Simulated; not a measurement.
# YKS2, r2SCAN: a self-consistent calculation at fixed positions

Program: an electronic-structure code (development build), plane waves with its own PAW datasets. The cell is a slab in vacuum. It was generated, and needn't be a real material.

## Input

Lengths are in Å, energies in eV and positions fractional. Keys for the starting density, mixing and convergence are left out.

```yaml
crystal:
  lattice:
    - [4.039959, 0.0, 0.0]
    - [-2.131917, 7.463085, 0.0]
    - [0.0, 0.0, 19.53599595]
  atoms:
    - { symbol: "Y", position: [0.100083, 0.568444, 0.56490573] }
    - { symbol: K, position: [0.818072, 0.024128, 0.4779605] }
    - { symbol: S, position: [0.182693, 0.703292, 0.43509428] }
    - { symbol: S, position: [0.480457, 0.336173, 0.51415777] }
kpoints:
  mp_grid: { grid: [5, 3, 1], shift: [0.0, 0.0, 0.0] }
magnetization:
  spin_polarized: false
scf:
  occupations: { method: fermi_dirac, width: 0.0946 }
  lower_state_search: "off"
hamiltonian:
  pseudopotentials: { kind: paw }
  xc: r2scan
efield:
  axis: 3
  dipole_correction: true
  amplitude: -0.025
basis:
  ecutwfc: 500
```

## Result

- Free energy: -7216.5317 eV per cell, -1804.1329 eV per atom (its zero depends on the PAW datasets)
- Energy extrapolated to zero smearing: -7216.4829 eV per cell
- Valence electrons: 32
- k-points at the start of the run: 8
- Spin: not polarised

Electrons near each atom are the smooth valence density's integral over a sphere (radii in Å: Y 1.40, K 1.40, S 1.32). The spheres may overlap, only waves up to 11 Å⁻¹ are summed, and the values aren't ionic charges.

| Atom | Electrons |
|---|---|
| Y 1 | 8.70 |
| K 2 | 7.83 |
| S 3 | 5.07 |
| S 4 | 5.19 |

Long-wave Fourier components of the smooth valence density, as its integral over the cell times exp(-iG·r), in electrons:

| h k l | d, Å | Re | Im |
|---|---|---|---|
| 0 0 1 | 19.536 | -29.9 | 1.09 |
| 0 0 2 | 9.768 | 24.3 | -1.71 |
| 0 1 0 | 7.463 | -5.07 | 3.15 |
| 0 1 1 | 6.972 | 5.13 | -6.24 |
| 0 1 -1 | 6.972 | 3.27 | 1.46 |
| 0 0 3 | 6.512 | -17.0 | 1.72 |
| 0 1 2 | 5.930 | -3.54 | 7.34 |
| 0 1 -2 | 5.930 | -0.28 | -6.48 |
| 0 1 3 | 4.907 | 0.89 | -6.72 |
| 0 1 -3 | 4.907 | -2.96 | 10.7 |
| 0 0 4 | 4.884 | 9.69 | -1.24 |
| 0 1 4 | 4.087 | 2.01 | 5.06 |
| 0 1 -4 | 4.087 | 5.57 | -13.3 |
| 1 -1 0 | 3.914 | -6.18 | 3.61 |

This state isn't known to be the ground state.
